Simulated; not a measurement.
# Sb3Mo3Ag3, r2SCAN: a self-consistent calculation at fixed positions

Program: an electronic-structure code (development build), plane waves with its own PAW datasets. The cell is a known structure type with other elements put in, at an estimated volume. It was generated, and needn't be a real material.

## Input

Lengths are in Å, energies in eV and positions fractional. Keys for the starting density, mixing and convergence are left out.

```yaml
crystal:
  lattice:
    - [7.051291, 0.0, 0.0]
    - [-3.525645, 6.106599, 0.0]
    - [0.0, 0.0, 4.138049]
  atoms:
    - { symbol: Sb, position: [0.0, 0.0, 0.0] }
    - { symbol: Mo, position: [0.58159, 0.0, 0.0] }
    - { symbol: Mo, position: [0.41841, 0.41841, 0.0] }
    - { symbol: Mo, position: [0.0, 0.58159, 0.0] }
    - { symbol: Sb, position: [0.3333, 0.6667, 0.5] }
    - { symbol: Sb, position: [0.6667, 0.3333, 0.5] }
    - { symbol: Ag, position: [0.25011, 0.0, 0.5] }
    - { symbol: Ag, position: [0.74989, 0.74989, 0.5] }
    - { symbol: Ag, position: [0.0, 0.25011, 0.5] }
kpoints:
  mp_grid: { grid: [3, 3, 4], shift: [0.0, 0.0, 0.5] }
magnetization:
  spin_polarized: false
scf:
  occupations: { method: gaussian, width: 0.0169 }
  lower_state_search: "off"
hamiltonian:
  pseudopotentials: { kind: paw }
  xc: r2scan
basis:
  ecutwfc: 500
```

## Result

- Free energy: -57206.1804 eV per cell, -6356.2423 eV per atom (its zero depends on the PAW datasets)
- Energy extrapolated to zero smearing: -57206.1792 eV per cell
- Valence electrons: 144
- k-points at the start of the run: 8
- Spin: not polarised

Electrons near each atom are the smooth valence density's integral over a sphere (radii in Å: Sb 1.40, Mo 1.40, Ag 1.40). The spheres may overlap, only waves up to 11 Å⁻¹ are summed, and the values aren't ionic charges.

| Atom | Electrons |
|---|---|
| Sb 1 | 13.31 |
| Mo 2 | 12.34 |
| Mo 3 | 12.34 |
| Mo 4 | 12.34 |
| Sb 5 | 13.26 |
| Sb 6 | 13.26 |
| Ag 7 | 18.25 |
| Ag 8 | 18.25 |
| Ag 9 | 18.25 |

Long-wave Fourier components of the smooth valence density, as its integral over the cell times exp(-iG·r), in electrons:

| h k l | d, Å | Re | Im |
|---|---|---|---|
| 1 0 0 | 6.107 | 8.14 | 0.00 |
| 0 1 0 | 6.107 | 8.14 | 0.00 |
| 1 -1 0 | 6.107 | 8.12 | 0.00 |
| 0 0 1 | 4.138 | -26.2 | 0.00 |
| 1 1 0 | 3.526 | 5.03 | -11.6 |
| 2 -1 0 | 3.526 | 5.03 | 11.6 |
| 1 -2 0 | 3.526 | 5.03 | -11.6 |
| 0 1 1 | 3.426 | -0.58 | 0.00 |
| 0 1 -1 | 3.426 | -0.58 | 0.00 |
| 1 0 1 | 3.426 | -0.58 | 0.00 |
| 1 0 -1 | 3.426 | -0.58 | 0.00 |
| 1 -1 1 | 3.426 | -0.57 | 0.00 |
| 1 -1 -1 | 3.426 | -0.57 | 0.00 |
| 2 0 0 | 3.053 | 3.07 | 0.00 |

This state isn't known to be the ground state.
